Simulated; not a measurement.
# Nd2Cr2As2Se2, r2SCAN: a self-consistent calculation at fixed positions

Program: an electronic-structure code (development build), plane waves with its own PAW datasets. The cell is a known structure type with other elements put in, at an estimated volume. It was generated, and needn't be a real material.

## Input

Lengths are in Å, energies in eV and positions fractional. Keys for the starting density, mixing and convergence are left out.

```yaml
crystal:
  lattice:
    - [4.296727, 0.0, 0.0]
    - [0.0, 4.296727, 0.0]
    - [0.0, 0.0, 9.606485]
  atoms:
    - { symbol: Nd, position: [0.25, 0.25, 0.1346] }
    - { symbol: Nd, position: [0.75, 0.75, 0.8654] }
    - { symbol: Cr, position: [0.75, 0.25, 0.5] }
    - { symbol: Cr, position: [0.25, 0.75, 0.5] }
    - { symbol: As, position: [0.25, 0.25, 0.6688] }
    - { symbol: As, position: [0.75, 0.75, 0.3312] }
    - { symbol: Se, position: [0.75, 0.25, 0.0] }
    - { symbol: Se, position: [0.25, 0.75, 0.0] }
kpoints:
  mp_grid: { grid: [4, 4, 2], shift: [0.5, 0.5, 0.0] }
magnetization:
  spin_polarized: false
scf:
  occupations: { method: fermi_dirac, width: 0.0319 }
  lower_state_search: standard
hamiltonian:
  pseudopotentials: { kind: paw }
  xc: r2scan
basis:
  ecutwfc: 500
```

## Result

- Free energy: -42136.0964 eV per cell, -5267.0120 eV per atom (its zero depends on the PAW datasets)
- Energy extrapolated to zero smearing: -42136.0450 eV per cell
- Valence electrons: 118
- k-points at the start of the run: 16 (the crystal's symmetry wasn't imposed)
- Spin: not polarised

Electrons near each atom are the smooth valence density's integral over a sphere (radii in Å: Nd 1.40, Cr 1.40, As 1.40, Se 1.40). The spheres may overlap, only waves up to 11 Å⁻¹ are summed, and the values aren't ionic charges.

| Atom | Electrons |
|---|---|
| Nd 1 | 11.99 |
| Nd 2 | 11.99 |
| Cr 3 | 12.94 |
| Cr 4 | 12.94 |
| As 5 | 14.03 |
| As 6 | 14.03 |
| Se 7 | 15.80 |
| Se 8 | 15.80 |

Long-wave Fourier components of the smooth valence density, as its integral over the cell times exp(-iG·r), in electrons:

| h k l | d, Å | Re | Im |
|---|---|---|---|
| 0 0 1 | 9.607 | 6.88 | 0.00 |
| 0 0 2 | 4.803 | 35.2 | 0.00 |
| 0 1 1 | 3.922 | 7.51 | 0.00 |
| 0 1 -1 | 3.922 | -7.53 | 0.00 |
| 1 0 1 | 3.922 | 7.51 | 0.00 |
| 1 0 -1 | 3.922 | -7.53 | 0.00 |
| 0 1 2 | 3.202 | -32.0 | 0.00 |
| 0 1 -2 | 3.202 | 32.0 | 0.00 |
| 1 0 2 | 3.202 | -32.0 | 0.00 |
| 1 0 -2 | 3.202 | 32.0 | 0.00 |
| 0 0 3 | 3.202 | 12.9 | 0.00 |
| 1 1 0 | 3.038 | 7.31 | 0.00 |
| 1 -1 0 | 3.038 | -7.30 | 0.00 |
| 1 1 1 | 2.897 | 4.52 | 0.00 |

This state isn't known to be the ground state.
